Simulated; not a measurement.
# TlC3O5, r2SCAN: a self-consistent calculation at fixed positions

Program: an electronic-structure code (development build), plane waves with its own PAW datasets. The system is an isolated atom, molecule or cluster in a periodic box.

## Input

Lengths are in Å, energies in eV and positions fractional. Keys for the starting density, mixing and convergence are left out.

```yaml
crystal:
  lattice:
    - [15.591931, 0.0, 0.0]
    - [0.0, 16.272516, 0.0]
    - [0.0, 0.0, 13.869515]
  atoms:
    - { symbol: Tl, position: [0.551478263, 0.505452885, 0.499115166] }
    - { symbol: C, position: [0.602218068, 0.391772601, 0.523208833] }
    - { symbol: O, position: [0.63418499, 0.324542407, 0.531943018] }
    - { symbol: C, position: [0.622526216, 0.621457812, 0.523234771] }
    - { symbol: O, position: [0.661291374, 0.675457593, 0.537168105] }
    - { symbol: C, position: [0.410988308, 0.517927141, 0.456011829] }
    - { symbol: O, position: [0.338708626, 0.527642666, 0.429484874] }
    - { symbol: O, position: [0.512104018, 0.508948034, 0.619228099] }
    - { symbol: O, position: [0.580340636, 0.510320148, 0.380771901] }
kpoints:
  mp_grid: { grid: [1, 1, 1], shift: [0.0, 0.0, 0.0] }
magnetization:
  spin_polarized: true
scf:
  occupations: { method: fermi_dirac }
hamiltonian:
  pseudopotentials: { kind: paw }
  xc: r2scan
basis:
  ecutwfc: 500
```

## Result

- Free energy: -15037.1267 eV per cell, -1670.7919 eV per atom (its zero depends on the PAW datasets)
- Energy extrapolated to zero smearing: -15037.1067 eV per cell
- Valence electrons: 55
- k-points at the start of the run: 1
- Spin: collinear
- Total spin moment of the cell: about -1.0 μB

Electrons near each atom are the smooth valence density's integral over a sphere (radii in Å: Tl 1.40, C 1.06, O 0.95). The spheres may overlap, only waves up to 11 Å⁻¹ are summed, and the values aren't ionic charges. The spin moments are the program's own, from other spheres that don't overlap.

| Atom | Electrons | Spin moment, μB |
|---|---|---|
| Tl 1 | 12.97 | -0.06 |
| C 2 | 4.51 | 0.00 |
| O 3 | 5.84 | 0.00 |
| C 4 | 5.12 | 0.00 |
| O 5 | 6.09 | 0.00 |
| C 6 | 4.47 | 0.00 |
| O 7 | 5.87 | 0.00 |
| O 8 | 5.65 | -0.47 |
| O 9 | 5.76 | -0.31 |

Long-wave Fourier components of the smooth valence density, as its integral over the cell times exp(-iG·r), in electrons:

| h k l | d, Å | Re | Im |
|---|---|---|---|
| 0 1 0 | 16.273 | -45.6 | 2.86 |
| 1 0 0 | 15.592 | -42.6 | 14.7 |
| 0 0 1 | 13.870 | -49.2 | -0.04 |
| 1 1 0 | 11.258 | 36.4 | -9.41 |
| 1 -1 0 | 11.258 | 36.7 | -6.94 |
| 0 1 1 | 10.556 | 40.6 | -0.80 |
| 0 1 -1 | 10.556 | 39.8 | -4.09 |
| 1 0 1 | 10.363 | 34.2 | -14.2 |
| 1 0 -1 | 10.363 | 41.3 | -13.1 |
| 1 1 1 | 8.741 | -30.0 | 7.36 |
| 1 1 -1 | 8.741 | -33.7 | 9.40 |
| 1 -1 1 | 8.741 | -29.5 | 6.66 |
| 1 -1 -1 | 8.741 | -34.8 | 6.30 |
| 0 2 0 | 8.136 | 26.5 | -5.11 |

This state isn't known to be the ground state.
